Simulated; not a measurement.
# Pt6Bi2Si, r2SCAN: a self-consistent calculation at fixed positions

Program: an electronic-structure code (development build), plane waves with its own PAW datasets. The cell is a known structure type with other elements put in, then strained and with its atoms displaced. It was generated, and needn't be a real material.

## Input

Lengths are in Å, energies in eV and positions fractional. Keys for the starting density, mixing and convergence are left out.

```yaml
crystal:
  lattice:
    - [2.196938, 3.791777, -0.038208]
    - [-2.134487, 3.755721, -0.020446]
    - [-0.04347, -0.082881, 10.67372]
  atoms:
    - { symbol: Pt, position: [0.666747, 0.676712, 0.653348] }
    - { symbol: Pt, position: [0.271215, 0.378774, 0.329175] }
    - { symbol: Pt, position: [0.667134, 0.629619, 0.941069] }
    - { symbol: Pt, position: [0.353949, 0.321544, 0.06026] }
    - { symbol: Bi, position: [0.679684, 0.66464, 0.370773] }
    - { symbol: Bi, position: [0.317923, 0.359582, 0.647227] }
    - { symbol: Pt, position: [0.970412, 0.034319, 0.220261] }
    - { symbol: Pt, position: [0.025615, 0.970869, 0.793727] }
    - { symbol: Si, position: [0.004238, 0.012168, 0.006376] }
kpoints:
  mp_grid: { grid: [5, 5, 2], shift: [0.0, 0.5, 0.5] }
magnetization:
  spin_polarized: false
scf:
  occupations: { method: fermi_dirac }
  lower_state_search: "off"
hamiltonian:
  pseudopotentials: { kind: paw }
  xc: r2scan
basis:
  ecutwfc: 500
```

## Result

- Free energy: -100681.7610 eV per cell, -11186.8623 eV per atom (its zero depends on the PAW datasets)
- Energy extrapolated to zero smearing: -100681.7018 eV per cell
- Valence electrons: 142
- k-points at the start of the run: 25
- Spin: not polarised

Electrons near each atom are the smooth valence density's integral over a sphere (radii in Å: Pt 1.40, Bi 1.40, Si 1.40). The spheres may overlap, only waves up to 11 Å⁻¹ are summed, and the values aren't ionic charges.

| Atom | Electrons |
|---|---|
| Pt 1 | 17.32 |
| Pt 2 | 17.42 |
| Pt 3 | 16.99 |
| Pt 4 | 16.99 |
| Bi 5 | 13.18 |
| Bi 6 | 13.14 |
| Pt 7 | 17.12 |
| Pt 8 | 17.08 |
| Si 9 | 4.09 |

Long-wave Fourier components of the smooth valence density, as its integral over the cell times exp(-iG·r), in electrons:

| h k l | d, Å | Re | Im |
|---|---|---|---|
| 0 0 1 | 10.672 | 7.35 | -0.59 |
| 0 0 2 | 5.336 | -19.7 | 0.95 |
| 1 0 0 | 3.783 | -3.43 | -0.47 |
| 1 1 0 | 3.773 | -6.50 | -0.80 |
| 0 1 0 | 3.730 | -13.6 | 0.73 |
| 1 0 -1 | 3.583 | 14.2 | 3.39 |
| 1 1 -1 | 3.575 | -0.84 | -1.30 |
| 0 0 3 | 3.558 | 36.6 | 3.18 |
| 1 0 1 | 3.549 | -6.66 | -3.76 |
| 1 1 1 | 3.540 | 25.1 | 2.20 |
| 0 1 -1 | 3.522 | 25.8 | -6.23 |
| 0 1 1 | 3.520 | -9.10 | -4.61 |
| 1 0 -2 | 3.108 | -17.0 | -1.79 |
| 1 1 -2 | 3.103 | -29.1 | -6.19 |

This state isn't known to be the ground state.
